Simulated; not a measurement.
# Pt8Ba8, r2SCAN: a self-consistent calculation at fixed positions

Program: an electronic-structure code (development build), plane waves with its own PAW datasets. The cell is a slab in vacuum. It was generated, and needn't be a real material.

## Input

Lengths are in Å, energies in eV and positions fractional. Keys for the starting density, mixing and convergence are left out.

```yaml
crystal:
  lattice:
    - [5.108961, 0.0, 0.0]
    - [0.061135, -5.469703, 0.0]
    - [0.0, 0.0, 27.439122]
  atoms:
    - { symbol: Pt, position: [0.09546, 0.962581, 0.013336] }
    - { symbol: Pt, position: [0.544489, 0.980508, 0.181088] }
    - { symbol: Pt, position: [0.048394, 0.045422, 0.350861] }
    - { symbol: Pt, position: [0.576043, 0.013563, 0.498446] }
    - { symbol: Pt, position: [0.072685, 0.472658, 0.041099] }
    - { symbol: Pt, position: [0.506214, 0.476542, 0.188454] }
    - { symbol: Pt, position: [0.070641, 0.523133, 0.34727] }
    - { symbol: Pt, position: [0.532123, 0.494834, 0.508307] }
    - { symbol: Ba, position: [0.581704, 0.30304, 0.078886] }
    - { symbol: Ba, position: [0.042676, 0.327187, 0.233909] }
    - { symbol: Ba, position: [0.561672, 0.191702, 0.398531] }
    - { symbol: Ba, position: [0.989435, 0.272699, 0.562051] }
    - { symbol: Ba, position: [0.063139, 0.763594, 0.124675] }
    - { symbol: Ba, position: [0.571262, 0.777686, 0.294511] }
    - { symbol: Ba, position: [0.018846, 0.727753, 0.459873] }
    - { symbol: Ba, position: [0.569536, 0.740934, 0.603416] }
kpoints:
  mp_grid: { grid: [4, 4, 1], shift: [0.5, 0.5, 0.0] }
magnetization:
  spin_polarized: false
scf:
  occupations: { method: fermi_dirac }
  lower_state_search: "off"
hamiltonian:
  pseudopotentials: { kind: paw }
  xc: r2scan
basis:
  ecutwfc: 500
```

## Result

- Free energy: -148017.8757 eV per cell, -9251.1172 eV per atom (its zero depends on the PAW datasets)
- Energy extrapolated to zero smearing: -148017.7247 eV per cell
- Valence electrons: 224
- k-points at the start of the run: 8
- Spin: not polarised

Electrons near each atom are the smooth valence density's integral over a sphere (radii in Å: Pt 1.40, Ba 1.40). The spheres may overlap, only waves up to 11 Å⁻¹ are summed, and the values aren't ionic charges.

| Atom | Electrons |
|---|---|
| Pt 1 | 16.74 |
| Pt 2 | 16.96 |
| Pt 3 | 17.04 |
| Pt 4 | 17.07 |
| Pt 5 | 16.99 |
| Pt 6 | 17.06 |
| Pt 7 | 16.98 |
| Pt 8 | 17.07 |
| Ba 9 | 7.44 |
| Ba 10 | 7.43 |
| Ba 11 | 7.47 |
| Ba 12 | 7.42 |
| Ba 13 | 7.47 |
| Ba 14 | 7.39 |
| Ba 15 | 7.43 |
| Ba 16 | 7.40 |

Long-wave Fourier components of the smooth valence density, as the integral over the cell of the density times exp(-iG·r), in electrons:

| h k l | d, Å | Re | Im |
|---|---|---|---|
| 0 0 1 | 27.439 | -27.6 | -96.7 |
| 0 0 2 | 13.720 | 40.8 | -21.6 |
| 0 0 3 | 9.146 | -9.84 | -11.3 |
| 0 0 4 | 6.860 | 18.7 | -21.7 |
| 0 0 5 | 5.488 | 14.7 | 20.1 |
| 0 1 0 | 5.470 | -4.10 | -1.82 |
| 0 1 1 | 5.364 | -4.91 | 3.47 |
| 0 1 -1 | 5.364 | 2.74 | -3.19 |
| 1 0 0 | 5.109 | -1.90 | -4.88 |
| 0 1 2 | 5.081 | 5.70 | 9.16 |
| 0 1 -2 | 5.081 | 1.01 | -12.4 |
| 1 0 1 | 5.022 | 17.2 | -22.1 |
| 1 0 -1 | 5.022 | 31.0 | -18.1 |
| 1 0 2 | 4.787 | 17.9 | 31.4 |

This state isn't known to be the ground state.
